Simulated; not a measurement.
# Ru4Ga12, PBE: a self-consistent calculation at fixed positions

Program: an electronic-structure code (development build), plane waves with its own PAW datasets. The cell is a slab in vacuum. It was generated, and needn't be a real material.

## Input

Lengths are in Å, energies in eV and positions fractional. Keys for the starting density, mixing and convergence are left out.

```yaml
crystal:
  lattice:
    - [6.728655, 0.0, 0.0]
    - [0.001111, 6.512798, 0.0]
    - [0.0, 0.0, 17.875669]
  atoms:
    - { symbol: Ru, position: [0.003421, 0.350677, 0.094772] }
    - { symbol: Ru, position: [0.494906, 0.156824, 0.279155] }
    - { symbol: Ru, position: [0.997263, 0.676513, 0.213018] }
    - { symbol: Ru, position: [0.504703, 0.849623, 0.028848] }
    - { symbol: Ga, position: [0.008967, 0.000246, 0.155511] }
    - { symbol: Ga, position: [0.499412, 0.014407, 0.152304] }
    - { symbol: Ga, position: [0.481382, 0.493656, 0.332484] }
    - { symbol: Ga, position: [0.988341, 0.490745, 0.329206] }
    - { symbol: Ga, position: [0.263668, 0.151404, 0.035048] }
    - { symbol: Ga, position: [0.761509, 0.329623, 0.211855] }
    - { symbol: Ga, position: [0.269526, 0.835667, 0.281835] }
    - { symbol: Ga, position: [0.776189, 0.678707, 0.097117] }
    - { symbol: Ga, position: [0.244505, 0.652566, 0.095284] }
    - { symbol: Ga, position: [0.734704, 0.863941, 0.284909] }
    - { symbol: Ga, position: [0.237305, 0.343834, 0.216326] }
    - { symbol: Ga, position: [0.723992, 0.172344, 0.026794] }
kpoints:
  mp_grid: { grid: [3, 3, 1], shift: [0.5, 0.5, 0.0] }
magnetization:
  spin_polarized: false
scf:
  occupations: { method: fermi_dirac }
  lower_state_search: "off"
hamiltonian:
  pseudopotentials: { kind: paw }
  xc: pbe
basis:
  ecutwfc: 420
```

## Result

- Free energy: -68908.2352 eV per cell, -4306.7647 eV per atom (its zero depends on the PAW datasets)
- Energy extrapolated to zero smearing: -68908.0809 eV per cell
- Valence electrons: 220
- k-points at the start of the run: 5
- Spin: not polarised

Electrons near each atom are the smooth valence density's integral over a sphere (radii in Å: Ru 1.40, Ga 1.40). The spheres may overlap, only waves up to 11 Å⁻¹ are summed, and the values aren't ionic charges.

| Atom | Electrons |
|---|---|
| Ru 1 | 15.26 |
| Ru 2 | 15.34 |
| Ru 3 | 15.45 |
| Ru 4 | 15.15 |
| Ga 5 | 12.13 |
| Ga 6 | 12.09 |
| Ga 7 | 11.87 |
| Ga 8 | 11.86 |
| Ga 9 | 11.96 |
| Ga 10 | 12.06 |
| Ga 11 | 11.98 |
| Ga 12 | 12.07 |
| Ga 13 | 12.01 |
| Ga 14 | 11.96 |
| Ga 15 | 12.09 |
| Ga 16 | 11.86 |

Long-wave Fourier components of the smooth valence density, as the integral over the cell of the density times exp(-iG·r), in electrons:

| h k l | d, Å | Re | Im |
|---|---|---|---|
| 0 0 1 | 17.876 | 78.0 | -156 |
| 0 0 2 | 8.938 | -42.8 | -55.9 |
| 1 0 0 | 6.729 | -1.27 | -1.57 |
| 0 1 0 | 6.513 | 3.52 | -2.28 |
| 1 0 1 | 6.297 | 1.71 | -5.44 |
| 1 0 -1 | 6.297 | 5.71 | 5.58 |
| 0 1 1 | 6.119 | 20.7 | 1.09 |
| 0 1 -1 | 6.119 | 18.5 | -9.91 |
| 0 0 3 | 5.959 | 20.7 | -1.11 |
| 1 0 2 | 5.376 | -10.0 | -20.2 |
| 1 0 -2 | 5.376 | -7.96 | 23.0 |
| 0 1 2 | 5.264 | 10.5 | -17.0 |
| 0 1 -2 | 5.264 | 13.5 | 10.3 |
| 1 1 0 | 4.680 | -32.4 | 5.77 |

This state isn't known to be the ground state.
